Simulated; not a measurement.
# O4Yb2Zr2, a composed functional: a self-consistent calculation at fixed positions

Program: an electronic-structure code (development build), plane waves with its own PAW datasets. The cell is a known structure type with other elements put in, at an estimated volume. It was generated, and needn't be a real material.

## Input

Lengths are in Å, energies in eV and positions fractional. Keys for the starting density, mixing and convergence are left out.

```yaml
crystal:
  lattice:
    - [0.0, 4.4555277, 0.0]
    - [4.4555277, 0.0, 0.0]
    - [2.22776385, 2.22776385, -5.02801449]
  atoms:
    - { symbol: O, position: [0.219, 0.219, 0.562] }
    - { symbol: O, position: [0.969, 0.469, 0.062] }
    - { symbol: O, position: [0.531, 0.031, 0.938] }
    - { symbol: O, position: [0.781, 0.781, 0.438] }
    - { symbol: Yb, position: [0.0, 0.0, 0.0] }
    - { symbol: Yb, position: [0.75, 0.25, 0.5] }
    - { symbol: Zr, position: [0.5, 0.5, 0.0] }
    - { symbol: Zr, position: [0.25, 0.75, 0.5] }
kpoints:
  mp_grid: { grid: [5, 5, 4], shift: [0.5, 0.5, 0.0] }
magnetization:
  spin_polarized: false
scf:
  occupations: { method: fermi_dirac }
  lower_state_search: "off"
hamiltonian:
  pseudopotentials: { kind: paw }
  xc:
    exchange: { pbe: { weight: 1.0, kappa: 0.489, mu: 0.2366 } }
    correlation: pbe
basis:
  ecutwfc: 420
```

## Result

- Free energy: -38249.8013 eV per cell, -4781.2252 eV per atom (its zero depends on the PAW datasets)
- Energy extrapolated to zero smearing: -38249.7110 eV per cell
- Valence electrons: 96
- k-points at the start of the run: 33
- Spin: not polarised

Electrons near each atom are the smooth valence density's integral over a sphere (radii in Å: O 0.95, Yb 1.40, Zr 1.40). The spheres may overlap, only waves up to 11 Å⁻¹ are summed, and the values aren't ionic charges.

| Atom | Electrons |
|---|---|
| O 1 | 5.75 |
| O 2 | 5.75 |
| O 3 | 5.75 |
| O 4 | 5.75 |
| Yb 5 | 22.62 |
| Yb 6 | 22.62 |
| Zr 7 | 10.27 |
| Zr 8 | 10.27 |

Long-wave Fourier components of the smooth valence density, as its integral over the cell times exp(-iG·r), in electrons:

| h k l | d, Å | Re | Im |
|---|---|---|---|
| 0 1 0 | 4.074 | 13.2 | -13.2 |
| 0 1 1 | 4.074 | 13.2 | 13.2 |
| 1 0 0 | 4.074 | 13.2 | 13.2 |
| 1 0 1 | 4.074 | 13.2 | -13.2 |
| 0 1 2 | 2.679 | 5.61 | -5.61 |
| 0 1 -1 | 2.679 | 5.61 | 5.61 |
| 1 0 2 | 2.679 | 5.61 | 5.61 |
| 1 0 -1 | 2.679 | 5.61 | -5.61 |
| 1 1 0 | 2.670 | 25.7 | 0.00 |
| 1 1 2 | 2.670 | 25.7 | 0.00 |
| 1 -1 1 | 2.670 | 25.7 | 0.00 |
| 1 -1 -1 | 2.670 | 25.7 | 0.00 |
| 0 0 2 | 2.514 | 49.8 | 0.00 |
| 0 2 1 | 2.228 | 48.1 | 0.00 |

This state isn't known to be the ground state.
